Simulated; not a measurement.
# S2BiCo2, a composed functional: a self-consistent calculation at fixed positions

Program: an electronic-structure code (development build), plane waves with its own PAW datasets. The cell is a known structure type with other elements put in, at an estimated volume. It was generated, and needn't be a real material.

## Input

Lengths are in Å, energies in eV and positions fractional. Keys for the starting density, mixing and convergence are left out.

```yaml
crystal:
  lattice:
    - [0.0, 3.76128683, 0.0]
    - [3.76128683, 0.0, 0.0]
    - [1.88064342, 1.88064342, -6.51312865]
  atoms:
    - { symbol: S, position: [0.3474, 0.3474, 0.3052] }
    - { symbol: S, position: [0.6526, 0.6526, 0.6948] }
    - { symbol: Bi, position: [0.0, 0.0, 0.0] }
    - { symbol: Co, position: [0.75, 0.25, 0.5] }
    - { symbol: Co, position: [0.25, 0.75, 0.5] }
kpoints:
  mp_grid: { grid: [5, 5, 3], shift: [0.5, 0.5, 0.5] }
magnetization:
  spin_polarized: false
scf:
  occupations: { method: fermi_dirac, width: 0.1423 }
  lower_state_search: "off"
hamiltonian:
  pseudopotentials: { kind: paw }
  xc: { exchange: r2scan, correlation: pbe }
basis:
  ecutwfc: 500
```

## Result

- Free energy: -24482.6066 eV per cell, -4896.5213 eV per atom (its zero depends on the PAW datasets)
- Energy extrapolated to zero smearing: -24482.4160 eV per cell
- Valence electrons: 61
- k-points at the start of the run: 24
- Spin: not polarised

Electrons near each atom are the smooth valence density's integral over a sphere (radii in Å: S 1.32, Bi 1.40, Co 1.39). The spheres may overlap, only waves up to 11 Å⁻¹ are summed, and the values aren't ionic charges.

| Atom | Electrons |
|---|---|
| S 1 | 5.51 |
| S 2 | 5.51 |
| Bi 3 | 12.58 |
| Co 4 | 17.05 |
| Co 5 | 17.05 |

Long-wave Fourier components of the smooth valence density, as its integral over the cell times exp(-iG·r), in electrons:

| h k l | d, Å | Re | Im |
|---|---|---|---|
| 0 0 1 | 6.513 | -22.2 | 0.00 |
| 0 1 0 | 3.614 | 5.37 | 0.00 |
| 0 1 1 | 3.614 | 5.37 | 0.00 |
| 1 0 0 | 3.614 | 5.37 | 0.00 |
| 1 0 1 | 3.614 | 5.37 | 0.00 |
| 0 0 2 | 3.257 | 30.3 | 0.00 |
| 0 1 2 | 2.843 | 11.9 | 0.00 |
| 1 0 2 | 2.843 | 11.9 | 0.00 |
| 0 1 -1 | 2.843 | 11.9 | 0.00 |
| 1 0 -1 | 2.843 | 11.9 | 0.00 |
| 1 1 1 | 2.660 | -12.8 | 0.00 |
| 1 -1 0 | 2.660 | -12.8 | 0.00 |
| 1 -1 1 | 2.462 | 27.5 | 0.00 |
| 1 -1 -1 | 2.462 | 27.5 | 0.00 |

This state isn't known to be the ground state.
